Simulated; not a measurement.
# Fe2O6Sr2, r2SCAN: a self-consistent calculation at fixed positions

Program: an electronic-structure code (development build), plane waves with its own PAW datasets. The cell is a known structure type with other elements put in, at an estimated volume. It was generated, and needn't be a real material.

## Input

Lengths are in Å, energies in eV and positions fractional. Keys for the starting density, mixing and convergence are left out.

```yaml
crystal:
  lattice:
    - [3.85047286, 0.0, 0.0]
    - [0.0, 3.85047286, 0.0]
    - [0.0, 0.0, 7.70094572]
  atoms:
    - { symbol: Fe, position: [0.0, 0.0, 0.0], spin: 4.0 }
    - { symbol: Fe, position: [0.0, 0.0, 0.5], spin: 4.0 }
    - { symbol: O, position: [0.5, 0.0, 0.0] }
    - { symbol: O, position: [0.5, 0.0, 0.5] }
    - { symbol: O, position: [0.0, 0.5, 0.0] }
    - { symbol: O, position: [0.0, 0.5, 0.5] }
    - { symbol: O, position: [0.0, 0.0, 0.25] }
    - { symbol: O, position: [0.0, 0.0, 0.75] }
    - { symbol: Sr, position: [0.5, 0.5, 0.25] }
    - { symbol: Sr, position: [0.5, 0.5, 0.75] }
kpoints:
  mp_grid: { grid: [5, 5, 3], shift: [0.0, 0.0, 0.5] }
magnetization:
  spin_polarized: true
scf:
  occupations: { method: fermi_dirac }
hamiltonian:
  pseudopotentials: { kind: paw }
  xc: r2scan
basis:
  ecutwfc: 500
```

## Result

- Free energy: -19500.7008 eV per cell, -1950.0701 eV per atom (its zero depends on the PAW datasets)
- Energy extrapolated to zero smearing: -19500.6616 eV per cell
- Valence electrons: 88
- k-points at the start of the run: 12
- Spin: collinear
- Total spin moment of the cell: about 7.7 μB

Electrons near each atom are the smooth valence density's integral over a sphere (radii in Å: Fe 1.40, O 0.95, Sr 1.40). The spheres may overlap, only waves up to 11 Å⁻¹ are summed, and the values aren't ionic charges. The spin moments are the program's own, from other spheres that don't overlap.

| Atom | Electrons | Spin moment, μB |
|---|---|---|
| Fe 1 | 16.55 | 3.18 |
| Fe 2 | 16.55 | 3.18 |
| O 3 | 5.72 | 0.14 |
| O 4 | 5.72 | 0.14 |
| O 5 | 5.72 | 0.14 |
| O 6 | 5.72 | 0.14 |
| O 7 | 5.71 | 0.12 |
| O 8 | 5.71 | 0.12 |
| Sr 9 | 8.04 | 0.00 |
| Sr 10 | 8.04 | 0.00 |

Long-wave Fourier components of the smooth valence density, as its integral over the cell times exp(-iG·r), in electrons:

| h k l | d, Å | Re | Im |
|---|---|---|---|
| 0 0 2 | 3.850 | 23.3 | 0.00 |
| 0 1 0 | 3.850 | 23.2 | 0.00 |
| 1 0 0 | 3.850 | 23.2 | 0.00 |
| 0 1 2 | 2.723 | 20.8 | 0.00 |
| 0 1 -2 | 2.723 | 20.8 | 0.00 |
| 1 0 2 | 2.723 | 20.8 | 0.00 |
| 1 0 -2 | 2.723 | 20.8 | 0.00 |
| 1 1 0 | 2.723 | 20.7 | 0.00 |
| 1 -1 0 | 2.723 | 20.7 | 0.00 |
| 1 1 2 | 2.223 | -8.44 | 0.00 |
| 1 1 -2 | 2.223 | -8.44 | 0.00 |
| 1 -1 2 | 2.223 | -8.44 | 0.00 |
| 1 -1 -2 | 2.223 | -8.44 | 0.00 |
| 0 0 4 | 1.925 | 37.3 | 0.00 |

This state isn't known to be the ground state.
